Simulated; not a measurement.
# PtMoF6, r2SCAN with spin-orbit coupling: a self-consistent calculation at fixed positions

Program: an electronic-structure code (development build), plane waves with its own PAW datasets. The cell is a known structure type with other elements put in, at an estimated volume. It was generated, and needn't be a real material.

## Input

Lengths are in Å, energies in eV and positions fractional. Keys for the starting density, mixing and convergence are left out.

```yaml
crystal:
  lattice:
    - [5.02418, 0.0, 0.0]
    - [-2.51209, 4.35107, 0.0]
    - [0.0, -2.90071, 4.625591]
  atoms:
    - { symbol: Pt, position: [0.0, 0.0, 0.0] }
    - { symbol: Mo, position: [0.5, 0.0, 0.5], spin: 2, spin_axis: [0.0, -0.53128, 0.8472] }
    - { symbol: F, position: [0.236, 0.876, 0.751] }
    - { symbol: F, position: [0.875, 0.111, 0.751] }
    - { symbol: F, position: [0.64, 0.515, 0.751] }
    - { symbol: F, position: [0.764, 0.124, 0.249] }
    - { symbol: F, position: [0.125, 0.889, 0.249] }
    - { symbol: F, position: [0.36, 0.485, 0.249] }
kpoints:
  mp_grid: { grid: [4, 5, 4], shift: [0.0, 0.0, 0.5] }
magnetization:
  noncollinear: true
  spin_orbit: true
scf:
  occupations: { method: fermi_dirac }
hamiltonian:
  pseudopotentials: { kind: paw_fr }
  xc: r2scan
basis:
  ecutwfc: 500
```

## Result

- Free energy: -22328.1888 eV per cell, -2791.0236 eV per atom (its zero depends on the PAW datasets)
- Energy extrapolated to zero smearing: -22328.1557 eV per cell
- Valence electrons: 74
- k-points at the start of the run: 40
- Spin: spinor wavefunctions
- Total spin moment of the cell: about (0.0, -1.1, 1.7) μB

Electrons near each atom are the smooth valence density's integral over a sphere (radii in Å: Pt 1.40, Mo 1.40, F 0.96). The spheres may overlap, only waves up to 11 Å⁻¹ are summed, and the values aren't ionic charges. The spin moments are the program's own, under a smooth weight round each atom that overlaps its neighbours', so an atom can show some of a neighbour's spin and they needn't add up to the total.

| Atom | Electrons | Spin moment (x, y, z), μB |
|---|---|---|
| Pt 1 | 18.07 | 0.00, 0.25, -0.39 |
| Mo 2 | 13.05 | 0.00, -0.98, 1.57 |
| F 3 | 6.85 | 0.00, -0.06, 0.09 |
| F 4 | 6.85 | 0.00, -0.06, 0.09 |
| F 5 | 6.85 | 0.00, -0.06, 0.09 |
| F 6 | 6.85 | 0.00, -0.06, 0.09 |
| F 7 | 6.85 | 0.00, -0.06, 0.09 |
| F 8 | 6.85 | 0.00, -0.06, 0.09 |

Long-wave Fourier components of the smooth valence density, as its integral over the cell times exp(-iG·r), in electrons:

| h k l | d, Å | Re | Im |
|---|---|---|---|
| 0 0 1 | 4.626 | 3.86 | 0.00 |
| 0 1 -1 | 4.152 | 5.47 | 0.00 |
| 1 0 0 | 4.152 | 5.47 | 0.00 |
| 1 -1 0 | 4.152 | 5.47 | 0.00 |
| 0 1 0 | 3.686 | 27.2 | 0.00 |
| 1 0 -1 | 3.686 | 27.2 | 0.00 |
| 1 -1 1 | 3.686 | 27.2 | 0.00 |
| 1 0 1 | 2.712 | 11.7 | 0.00 |
| 1 -1 -1 | 2.712 | 11.7 | 0.00 |
| 0 1 -2 | 2.712 | 11.7 | 0.00 |
| 1 1 -1 | 2.512 | 1.82 | 0.00 |
| 1 -2 1 | 2.512 | 1.83 | 0.00 |
| 2 -1 0 | 2.512 | 1.82 | 0.00 |
| 0 1 1 | 2.340 | 1.08 | 0.00 |

This state isn't known to be the ground state.
